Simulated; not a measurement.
# ThCl6Cs2, BLYP: a self-consistent calculation at fixed positions

Program: an electronic-structure code (development build), plane waves with its own PAW datasets. The cell is a known structure type with other elements put in, at an estimated volume, with no exact symmetry. It was generated, and needn't be a real material.

## Input

Lengths are in Å, energies in eV and positions fractional. Keys for the starting density, mixing and convergence are left out.

```yaml
crystal:
  lattice:
    - [7.70664291, -0.01330746, 0.05631653]
    - [-3.86484613, 6.65254405, -0.02156625]
    - [0.04466003, 0.0060361, 6.13785022]
  atoms:
    - { symbol: Th, position: [0.001893, 0.009876, 0.012198] }
    - { symbol: Cl, position: [0.191801, 0.821342, 0.234867] }
    - { symbol: Cl, position: [0.197098, 0.37127, 0.266872] }
    - { symbol: Cl, position: [0.63926, 0.832849, 0.253492] }
    - { symbol: Cl, position: [0.831409, 0.176645, 0.748099] }
    - { symbol: Cl, position: [0.371765, 0.176448, 0.732747] }
    - { symbol: Cl, position: [0.852171, 0.637109, 0.738456] }
    - { symbol: Cs, position: [0.343141, 0.661617, 0.737853] }
    - { symbol: Cs, position: [0.65749, 0.346729, 0.272323] }
kpoints:
  mp_grid: { grid: [3, 3, 3], shift: [0.0, 0.5, 0.0] }
magnetization:
  spin_polarized: false
scf:
  occupations: { method: cold, width: 0.0145 }
  lower_state_search: "off"
hamiltonian:
  pseudopotentials: { kind: paw }
  xc: blyp
basis:
  ecutwfc: 420
```

## Result

- Free energy: -31171.0486 eV per cell, -3463.4498 eV per atom (its zero depends on the PAW datasets)
- Energy extrapolated to zero smearing: -31171.0486 eV per cell
- Valence electrons: 72
- k-points at the start of the run: 14
- Spin: not polarised

Electrons near each atom are the smooth valence density's integral over a sphere (radii in Å: Th 1.40, Cl 1.28, Cs 1.40). The spheres may overlap, only waves up to 11 Å⁻¹ are summed, and the values aren't ionic charges.

| Atom | Electrons |
|---|---|
| Th 1 | 8.31 |
| Cl 2 | 6.18 |
| Cl 3 | 6.19 |
| Cl 4 | 6.20 |
| Cl 5 | 6.19 |
| Cl 6 | 6.18 |
| Cl 7 | 6.18 |
| Cs 8 | 6.67 |
| Cs 9 | 6.67 |

Long-wave Fourier components of the smooth valence density, as its integral over the cell times exp(-iG·r), in electrons:

| h k l | d, Å | Re | Im |
|---|---|---|---|
| 1 -1 0 | 6.677 | 4.16 | 0.26 |
| 1 0 0 | 6.657 | 4.05 | -1.12 |
| 0 1 0 | 6.646 | 4.30 | -0.26 |
| 0 0 1 | 6.137 | 5.71 | -0.52 |
| 1 -1 1 | 4.545 | 8.02 | -0.86 |
| 1 0 1 | 4.543 | 5.47 | 0.99 |
| 0 1 1 | 4.513 | 9.81 | 0.54 |
| 0 1 -1 | 4.504 | 5.68 | 1.20 |
| 1 -1 -1 | 4.492 | 4.24 | 1.97 |
| 1 0 -1 | 4.482 | 9.44 | -1.63 |
| 2 -1 0 | 3.853 | 5.49 | -0.41 |
| 1 -2 0 | 3.847 | 5.76 | 3.01 |
| 1 1 0 | 3.835 | 5.70 | 0.95 |
| 2 -2 0 | 3.338 | -14.5 | 2.20 |

This state isn't known to be the ground state.
